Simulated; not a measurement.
# SIr3N, PBE: a self-consistent calculation at fixed positions

Program: an electronic-structure code (development build), plane waves with its own PAW datasets. The cell is a known structure type with other elements put in, at an estimated volume. It was generated, and needn't be a real material.

## Input

Lengths are in Å, energies in eV and positions fractional. Keys for the starting density, mixing and convergence are left out.

```yaml
crystal:
  lattice:
    - [3.986366, 0.0, 0.0]
    - [0.0, 3.986366, 0.0]
    - [0.0, 0.0, 3.986366]
  atoms:
    - { symbol: S, position: [0.0, 0.0, 0.0] }
    - { symbol: Ir, position: [0.0, 0.5, 0.5], spin: 1, spin_axis: [-0.72374, 0.46583, -0.50911] }
    - { symbol: Ir, position: [0.5, 0.0, 0.5], spin: 1, spin_axis: [0.44384, 0.05709, 0.89429] }
    - { symbol: Ir, position: [0.5, 0.5, 0.0], spin: 1, spin_axis: [-0.10259, -0.99319, -0.05526] }
    - { symbol: "N", position: [0.5, 0.5, 0.5] }
kpoints:
  mp_grid: { grid: [5, 5, 5], shift: [0.5, 0.5, 0.5] }
magnetization:
  noncollinear: true
  spin_orbit: false
scf:
  occupations: { method: fermi_dirac }
hamiltonian:
  pseudopotentials: { kind: paw }
  xc: pbe
basis:
  ecutwfc: 420
```

## Result

- Free energy: -37085.9159 eV per cell, -7417.1832 eV per atom (its zero depends on the PAW datasets)
- Energy extrapolated to zero smearing: -37085.8066 eV per cell
- Valence electrons: 62
- k-points at the start of the run: 27
- Spin: spinor wavefunctions, with every site's spin moment under 0.01 μB

Electrons near each atom are the smooth valence density's integral over a sphere (radii in Å: S 1.32, Ir 1.40, N 1.02). The spheres may overlap, only waves up to 11 Å⁻¹ are summed, and the values aren't ionic charges.

| Atom | Electrons |
|---|---|
| S 1 | 5.23 |
| Ir 2 | 16.35 |
| Ir 3 | 16.35 |
| Ir 4 | 16.35 |
| N 5 | 5.50 |

Long-wave Fourier components of the smooth valence density, as its integral over the cell times exp(-iG·r), in electrons:

| h k l | d, Å | Re | Im |
|---|---|---|---|
| 0 0 1 | 3.986 | -12.5 | 0.00 |
| 0 1 0 | 3.986 | -12.5 | 0.00 |
| 1 0 0 | 3.986 | -12.5 | 0.00 |
| 0 1 1 | 2.819 | -4.05 | 0.00 |
| 0 1 -1 | 2.819 | -4.05 | 0.00 |
| 1 0 1 | 2.819 | -4.05 | 0.00 |
| 1 0 -1 | 2.819 | -4.05 | 0.00 |
| 1 1 0 | 2.819 | -4.05 | 0.00 |
| 1 -1 0 | 2.819 | -4.05 | 0.00 |
| 1 1 1 | 2.301 | 20.4 | 0.00 |
| 1 1 -1 | 2.301 | 20.4 | 0.00 |
| 1 -1 1 | 2.301 | 20.4 | 0.00 |
| 1 -1 -1 | 2.301 | 20.4 | 0.00 |
| 0 0 2 | 1.993 | 19.9 | 0.00 |

This state isn't known to be the ground state.
